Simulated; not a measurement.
# Ti2Se2, HSE06: a self-consistent calculation at fixed positions

Program: an electronic-structure code (development build), plane waves with its own PAW datasets. The cell is a known structure type with other elements put in, at an estimated volume. It was generated, and needn't be a real material.

## Input

Lengths are in Å, energies in eV and positions fractional. Keys for the starting density, mixing and convergence are left out.

```yaml
crystal:
  lattice:
    - [3.96185, 0.0, 0.0]
    - [-1.980925, 3.431063, 0.0]
    - [0.0, 0.0, 6.46795]
  atoms:
    - { symbol: Ti, position: [0.33333, 0.66667, 0.0], spin: 1.0 }
    - { symbol: Ti, position: [0.66666, 0.33333, 0.5], spin: 1.0 }
    - { symbol: Se, position: [0.33333, 0.66667, 0.385], spin: 0.0 }
    - { symbol: Se, position: [0.66666, 0.33333, 0.885], spin: 0.0 }
kpoints:
  mp_grid: { grid: [5, 5, 3], shift: [0, 0, 0] }
magnetization:
  spin_polarized: true
scf:
  occupations: { method: methfessel_paxton, width: 0.0566 }
hamiltonian:
  pseudopotentials: { kind: paw }
  xc: hse06
basis:
  ecutwfc: 420
```

## Result

- Free energy: -15941.9819 eV per cell, -3985.4955 eV per atom (its zero depends on the PAW datasets)
- Energy extrapolated to zero smearing: -15941.9819 eV per cell
- Valence electrons: 56
- k-points at the start of the run: 10
- Spin: collinear
- Total spin moment of the cell: about 4.0 μB

Electrons near each atom are the smooth valence density's integral over a sphere (radii in Å: Ti 1.40, Se 1.40). The spheres may overlap, only waves up to 11 Å⁻¹ are summed, and the values aren't ionic charges. The spin moments are the program's own, from other spheres that don't overlap.

| Atom | Electrons | Spin moment, μB |
|---|---|---|
| Ti 1 | 11.13 | 1.44 |
| Ti 2 | 11.13 | 1.44 |
| Se 3 | 15.48 | -0.01 |
| Se 4 | 15.48 | -0.01 |

Long-wave Fourier components of the smooth valence density, as its integral over the cell times exp(-iG·r), in electrons:

| h k l | d, Å | Re | Im |
|---|---|---|---|
| 0 1 0 | 3.431 | -20.0 | 0.00 |
| 1 0 0 | 3.431 | -20.0 | 0.00 |
| 1 -1 0 | 3.431 | -20.0 | 0.00 |
| 0 0 2 | 3.234 | 18.4 | 22.9 |
| 0 1 1 | 3.031 | 12.7 | -1.50 |
| 0 1 -1 | 3.031 | -12.7 | -1.50 |
| 1 0 1 | 3.031 | -12.7 | 1.50 |
| 1 0 -1 | 3.031 | 12.7 | 1.50 |
| 1 -1 1 | 3.031 | 12.7 | -1.50 |
| 1 -1 -1 | 3.031 | -12.7 | -1.50 |
| 0 1 2 | 2.353 | -7.17 | -8.91 |
| 0 1 -2 | 2.353 | -7.17 | 8.91 |
| 1 0 2 | 2.353 | -7.17 | -8.91 |
| 1 0 -2 | 2.353 | -7.17 | 8.91 |

This state isn't known to be the ground state.
